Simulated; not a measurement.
# Os2LaSi2, PBEsol: a self-consistent calculation at fixed positions

Program: an electronic-structure code (development build), plane waves with its own PAW datasets. The cell is a known structure type with other elements put in, then strained and with its atoms displaced. It was generated, and needn't be a real material.

## Input

Lengths are in Å, energies in eV and positions fractional. Keys for the starting density, mixing and convergence are left out.

```yaml
crystal:
  lattice:
    - [0.062175, 4.200058, 0.137221]
    - [4.231667, 0.062175, -0.031269]
    - [2.183876, 1.968946, -4.775327]
  atoms:
    - { symbol: Os, position: [0.742616, 0.312465, 0.453052] }
    - { symbol: Os, position: [0.325461, 0.805304, 0.42746] }
    - { symbol: La, position: [0.947904, 0.066893, 0.988517] }
    - { symbol: Si, position: [0.415051, 0.426152, 0.213951] }
    - { symbol: Si, position: [0.603033, 0.617915, 0.706273] }
kpoints:
  mp_grid: { grid: [5, 5, 4], shift: [0.5, 0.0, 0.0] }
magnetization:
  spin_polarized: false
scf:
  occupations: { method: fermi_dirac }
  lower_state_search: "off"
hamiltonian:
  pseudopotentials: { kind: paw }
  xc: pbesol
basis:
  ecutwfc: 420
```

## Result

- Free energy: -29907.2161 eV per cell, -5981.4432 eV per atom (its zero depends on the PAW datasets)
- Energy extrapolated to zero smearing: -29907.1717 eV per cell
- Valence electrons: 51
- k-points at the start of the run: 51
- Spin: not polarised

Electrons near each atom are the smooth valence density's integral over a sphere (radii in Å: Os 1.40, La 1.40, Si 1.40). The spheres may overlap, only waves up to 11 Å⁻¹ are summed, and the values aren't ionic charges.

| Atom | Electrons |
|---|---|
| Os 1 | 15.31 |
| Os 2 | 15.33 |
| La 3 | 8.41 |
| Si 4 | 4.46 |
| Si 5 | 4.33 |

Long-wave Fourier components of the smooth valence density, as its integral over the cell times exp(-iG·r), in electrons:

| h k l | d, Å | Re | Im |
|---|---|---|---|
| 0 0 1 | 4.820 | -16.6 | -8.86 |
| 1 0 0 | 3.941 | -3.43 | 3.40 |
| 0 1 1 | 3.897 | 5.82 | -2.24 |
| 0 1 0 | 3.850 | 1.73 | -1.76 |
| 1 0 1 | 3.754 | 7.26 | 2.50 |
| 1 1 1 | 3.023 | -11.7 | 3.85 |
| 1 -1 0 | 2.933 | -12.0 | 0.10 |
| 1 0 -1 | 2.636 | 8.19 | -2.44 |
| 1 1 0 | 2.604 | 16.1 | -8.71 |
| 0 1 2 | 2.579 | 1.29 | -1.43 |
| 1 -1 -1 | 2.573 | 16.1 | -1.25 |
| 0 1 -1 | 2.539 | 2.59 | -1.08 |
| 1 1 2 | 2.521 | 16.8 | 2.39 |
| 1 0 2 | 2.472 | 1.94 | 0.86 |

This state isn't known to be the ground state.
